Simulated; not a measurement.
# Pb2Sb2O4Cl2, PBE: a self-consistent calculation at fixed positions

Program: an electronic-structure code (development build), plane waves with its own PAW datasets. The cell is strained, with displaced atoms. It was generated, and needn't be a real material.

## Input

Lengths are in Å, energies in eV and positions fractional. Keys for the starting density, mixing and convergence are left out.

```yaml
crystal:
  lattice:
    - [5.616311, -0.036878, 0.028666]
    - [2.848452, -5.9922, 0.011126]
    - [-0.027873, -0.002853, -5.396518]
  atoms:
    - { symbol: Pb, position: [0.363957, 0.240833, 0.762552] }
    - { symbol: Pb, position: [0.610774, 0.764846, 0.2331] }
    - { symbol: Sb, position: [0.063295, 0.840033, 0.756472] }
    - { symbol: Sb, position: [0.904934, 0.183275, 0.246645] }
    - { symbol: O, position: [0.213244, 0.00646, 0.012651] }
    - { symbol: O, position: [0.776172, 0.987603, 0.523783] }
    - { symbol: O, position: [0.791935, 0.995319, 0.982891] }
    - { symbol: O, position: [0.242941, 0.983147, 0.495077] }
    - { symbol: Cl, position: [0.718645, 0.514849, 0.765549] }
    - { symbol: Cl, position: [0.248384, 0.499346, 0.252246] }
kpoints:
  mp_grid: { grid: [4, 3, 4], shift: [0.5, 0.0, 0.5] }
magnetization:
  spin_polarized: false
scf:
  occupations: { method: fermi_dirac }
  lower_state_search: "off"
hamiltonian:
  pseudopotentials: { kind: paw }
  xc: pbe
basis:
  ecutwfc: 420
```

## Result

- Free energy: -41212.3011 eV per cell, -4121.2301 eV per atom (its zero depends on the PAW datasets)
- Energy extrapolated to zero smearing: -41212.3011 eV per cell
- Valence electrons: 96
- k-points at the start of the run: 24
- Spin: not polarised

Electrons near each atom are the smooth valence density's integral over a sphere (radii in Å: Pb 1.40, Sb 1.40, O 0.95, Cl 1.28). The spheres may overlap, only waves up to 11 Å⁻¹ are summed, and the values aren't ionic charges.

| Atom | Electrons |
|---|---|
| Pb 1 | 11.82 |
| Pb 2 | 11.84 |
| Sb 3 | 13.61 |
| Sb 4 | 13.03 |
| O 5 | 5.72 |
| O 6 | 5.71 |
| O 7 | 5.79 |
| O 8 | 5.64 |
| Cl 9 | 6.21 |
| Cl 10 | 6.20 |

Long-wave Fourier components of the smooth valence density, as its integral over the cell times exp(-iG·r), in electrons:

| h k l | d, Å | Re | Im |
|---|---|---|---|
| 0 1 0 | 5.973 | 24.1 | 0.68 |
| 0 0 1 | 5.396 | 3.23 | 0.87 |
| 1 1 0 | 5.109 | 7.85 | -0.40 |
| 1 0 0 | 5.056 | 8.26 | 0.57 |
| 0 1 1 | 4.007 | -0.48 | 1.28 |
| 0 1 -1 | 4.002 | 0.58 | -2.35 |
| 1 1 -1 | 3.726 | 16.1 | -0.27 |
| 1 0 -1 | 3.708 | -10.8 | -0.60 |
| 1 1 1 | 3.693 | -15.6 | -1.02 |
| 1 0 1 | 3.672 | 12.2 | 1.76 |
| 1 2 0 | 3.269 | 10.8 | 0.63 |
| 1 -1 0 | 3.228 | 14.5 | 0.92 |
| 0 2 0 | 2.987 | 0.38 | 2.84 |
| 2 1 0 | 2.808 | 20.4 | 5.59 |

This state isn't known to be the ground state.
